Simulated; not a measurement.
# Au10Mn4, PBE: a self-consistent calculation at fixed positions

Program: an electronic-structure code (development build), plane waves with its own PAW datasets. The cell is a crystal's, with a point defect. It was generated, and needn't be a real material.

## Input

Lengths are in Å, energies in eV and positions fractional. Keys for the starting density, mixing and convergence are left out.

```yaml
crystal:
  lattice:
    - [9.216326, 0.079233, -0.143084]
    - [0.034097, 3.905348, 0.070468]
    - [-0.955058, 0.107115, 6.525762]
  atoms:
    - { symbol: Au, position: [0.410951, 0.005914, 0.314126] }
    - { symbol: Au, position: [0.929826, 0.494215, 0.260762] }
    - { symbol: Au, position: [0.485027, 0.503149, 0.995902] }
    - { symbol: Au, position: [0.582369, 0.007613, 0.692117] }
    - { symbol: Au, position: [0.195607, 0.519522, 0.149718] }
    - { symbol: Mn, position: [0.017364, 0.016509, 0.999596] }
    - { symbol: Mn, position: [0.271445, 0.027764, 0.870469] }
    - { symbol: Au, position: [0.066837, 0.45597, 0.687642] }
    - { symbol: Au, position: [0.721771, 0.012051, 0.147247] }
    - { symbol: Mn, position: [0.645577, 0.47376, 0.444866] }
    - { symbol: Mn, position: [0.130965, 0.993409, 0.406374] }
    - { symbol: Au, position: [0.339426, 0.548732, 0.585681] }
    - { symbol: Au, position: [0.838618, 0.04941, 0.543276] }
    - { symbol: Au, position: [0.785726, 0.460806, 0.854709] }
kpoints:
  mp_grid: { grid: [2, 5, 3], shift: [0.0, 0.0, 0.5] }
magnetization:
  spin_polarized: false
scf:
  occupations: { method: fermi_dirac }
  lower_state_search: "off"
hamiltonian:
  pseudopotentials: { kind: paw }
  xc: pbe
basis:
  ecutwfc: 420
```

## Result

- Free energy: -147081.5095 eV per cell, -10505.8221 eV per atom (its zero depends on the PAW datasets)
- Energy extrapolated to zero smearing: -147081.0450 eV per cell
- Valence electrons: 250
- k-points at the start of the run: 16
- Spin: not polarised

Electrons near each atom are the smooth valence density's integral over a sphere (radii in Å: Au 1.40, Mn 1.40). The spheres may overlap, only waves up to 11 Å⁻¹ are summed, and the values aren't ionic charges.

| Atom | Electrons |
|---|---|
| Au 1 | 17.88 |
| Au 2 | 18.00 |
| Au 3 | 17.78 |
| Au 4 | 17.95 |
| Au 5 | 17.98 |
| Mn 6 | 14.35 |
| Mn 7 | 14.23 |
| Au 8 | 17.91 |
| Au 9 | 17.90 |
| Mn 10 | 14.38 |
| Mn 11 | 14.36 |
| Au 12 | 17.92 |
| Au 13 | 18.03 |
| Au 14 | 17.92 |

Long-wave Fourier components of the smooth valence density, as its integral over the cell times exp(-iG·r), in electrons:

| h k l | d, Å | Re | Im |
|---|---|---|---|
| 1 0 0 | 9.097 | 4.02 | 1.38 |
| 0 0 1 | 6.507 | -4.84 | -3.41 |
| 1 0 -1 | 5.747 | 5.99 | 4.48 |
| 1 0 1 | 4.931 | -0.76 | -8.96 |
| 2 0 0 | 4.548 | -7.88 | -1.23 |
| 2 0 -1 | 4.046 | -3.98 | -1.17 |
| 0 1 0 | 3.903 | -3.52 | -12.9 |
| 1 1 0 | 3.617 | 5.97 | -1.57 |
| 1 -1 0 | 3.558 | -16.3 | 12.0 |
| 2 0 1 | 3.475 | 5.46 | -2.70 |
| 0 1 1 | 3.402 | 0.00 | -6.37 |
| 0 1 -1 | 3.295 | -11.7 | 5.75 |
| 1 -1 -1 | 3.256 | 17.1 | -8.89 |
| 0 0 2 | 3.253 | 2.24 | -7.24 |

This state isn't known to be the ground state.
